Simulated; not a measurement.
# Ni2Eu2Ge2, r2SCAN: a self-consistent calculation at fixed positions

Program: an electronic-structure code (development build), plane waves with its own PAW datasets. The cell is a known structure type with other elements put in, at an estimated volume. It was generated, and needn't be a real material.

## Input

Lengths are in Å, energies in eV and positions fractional. Keys for the starting density, mixing and convergence are left out.

```yaml
crystal:
  lattice:
    - [4.09822522, 0.0, 0.0]
    - [0.0, 4.09822522, 0.0]
    - [0.0, 0.0, 7.83610073]
  atoms:
    - { symbol: Ni, position: [0.75, 0.25, 0.0] }
    - { symbol: Ni, position: [0.25, 0.75, 0.0] }
    - { symbol: Eu, position: [0.25, 0.25, 0.65] }
    - { symbol: Eu, position: [0.75, 0.75, 0.35] }
    - { symbol: Ge, position: [0.25, 0.25, 0.222] }
    - { symbol: Ge, position: [0.75, 0.75, 0.778] }
kpoints:
  mp_grid: { grid: [5, 5, 3], shift: [0.5, 0.5, 0.5] }
magnetization:
  spin_polarized: false
scf:
  occupations: { method: fermi_dirac }
  lower_state_search: standard
hamiltonian:
  pseudopotentials: { kind: paw }
  xc: r2scan
basis:
  ecutwfc: 500
```

## Result

- Free energy: -37844.0464 eV per cell, -6307.3411 eV per atom (its zero depends on the PAW datasets)
- Energy extrapolated to zero smearing: -37843.8525 eV per cell
- Valence electrons: 98
- k-points at the start of the run: 38 (the crystal's symmetry wasn't imposed)
- Spin: not polarised

Electrons near each atom are the smooth valence density's integral over a sphere (radii in Å: Ni 1.38, Eu 1.40, Ge 1.40). The spheres may overlap, only waves up to 11 Å⁻¹ are summed, and the values aren't ionic charges.

| Atom | Electrons |
|---|---|
| Ni 1 | 17.30 |
| Ni 2 | 17.30 |
| Eu 3 | 14.70 |
| Eu 4 | 14.70 |
| Ge 5 | 12.96 |
| Ge 6 | 12.96 |

Long-wave Fourier components of the smooth valence density, as the integral over the cell of the density times exp(-iG·r), in electrons:

| h k l | d, Å | Re | Im |
|---|---|---|---|
| 0 0 1 | 7.836 | 21.1 | 0.00 |
| 0 0 2 | 3.918 | 2.08 | 0.00 |
| 0 1 1 | 3.632 | -3.09 | 0.00 |
| 0 1 -1 | 3.632 | 3.09 | 0.00 |
| 1 0 1 | 3.632 | -3.10 | -0.01 |
| 1 0 -1 | 3.632 | 3.10 | 0.01 |
| 1 1 0 | 2.898 | -10.7 | 0.01 |
| 1 -1 0 | 2.898 | 10.7 | -0.01 |
| 0 1 2 | 2.832 | -23.6 | 0.00 |
| 0 1 -2 | 2.832 | 23.6 | 0.00 |
| 1 0 2 | 2.832 | -23.6 | 0.00 |
| 1 0 -2 | 2.832 | 23.6 | 0.00 |
| 1 1 1 | 2.718 | 33.0 | 0.00 |
| 1 1 -1 | 2.718 | 33.0 | 0.00 |

This state isn't known to be the ground state. Spin polarisation was switched off, and a magnetic state may lie much lower.
